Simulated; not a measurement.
# Sr2H2Br2, r2SCAN: a self-consistent calculation at fixed positions

Program: an electronic-structure code (development build), plane waves with its own PAW datasets. The cell is strained, with displaced atoms. It was generated, and needn't be a real material. It carries a charge of +1 e.

## Input

Lengths are in Å, energies in eV and positions fractional. Keys for the starting density, mixing and convergence are left out.

```yaml
crystal:
  lattice:
    - [4.124354, -0.016071, -0.012196]
    - [-0.016071, 4.287378, 0.015494]
    - [-0.0209, 0.026552, 7.293233]
  atoms:
    - { symbol: Sr, position: [0.041999, 0.515247, 0.139196] }
    - { symbol: Sr, position: [0.503243, 0.0212, 0.836603] }
    - { symbol: H, position: [0.022388, 0.011918, 0.004546] }
    - { symbol: H, position: [0.486509, 0.467633, 0.007543] }
    - { symbol: Br, position: [0.95612, 0.48375, 0.669796] }
    - { symbol: Br, position: [0.491461, 0.026784, 0.316353] }
kpoints:
  mp_grid: { grid: [5, 4, 3], shift: [0.5, 0.5, 0.0] }
magnetization:
  spin_polarized: false
scf:
  occupations: { method: methfessel_paxton, width: 0.2678 }
  lower_state_search: "off"
hamiltonian:
  pseudopotentials: { kind: paw }
  xc: r2scan
total_charge: 1
basis:
  ecutwfc: 500
```

## Result

- Free energy: -12741.1564 eV per cell, -2123.5261 eV per atom (its zero depends on the PAW datasets)
- Energy extrapolated to zero smearing: -12741.1579 eV per cell
- Valence electrons: 35
- k-points at the start of the run: 30
- Spin: not polarised

Electrons near each atom are the smooth valence density's integral over a sphere (radii in Å: Sr 1.40, H 0.66, Br 1.40). The spheres may overlap, only waves up to 11 Å⁻¹ are summed, and the values aren't ionic charges.

| Atom | Electrons |
|---|---|
| Sr 1 | 8.03 |
| Sr 2 | 7.99 |
| H 3 | 0.65 |
| H 4 | 0.66 |
| Br 5 | 5.99 |
| Br 6 | 5.95 |

Long-wave Fourier components of the smooth valence density, as the integral over the cell of the density times exp(-iG·r), in electrons:

| h k l | d, Å | Re | Im |
|---|---|---|---|
| 0 0 1 | 7.293 | 6.32 | 0.42 |
| 0 1 0 | 4.287 | -0.09 | -1.75 |
| 1 0 0 | 4.124 | -0.35 | -0.74 |
| 0 1 1 | 3.708 | 0.43 | 2.40 |
| 0 1 -1 | 3.684 | -1.20 | -2.08 |
| 0 0 2 | 3.647 | -6.57 | -1.09 |
| 1 0 -1 | 3.599 | 2.67 | 0.73 |
| 1 0 1 | 3.581 | -2.01 | -3.70 |
| 1 -1 0 | 2.984 | -13.0 | -1.00 |
| 1 1 0 | 2.961 | -12.5 | 1.63 |
| 0 1 2 | 2.788 | -0.54 | 12.2 |
| 1 -1 -1 | 2.770 | -2.13 | 0.85 |
| 0 1 -2 | 2.768 | -2.46 | -11.2 |
| 1 -1 1 | 2.753 | -0.54 | 0.06 |

This state isn't known to be the ground state.
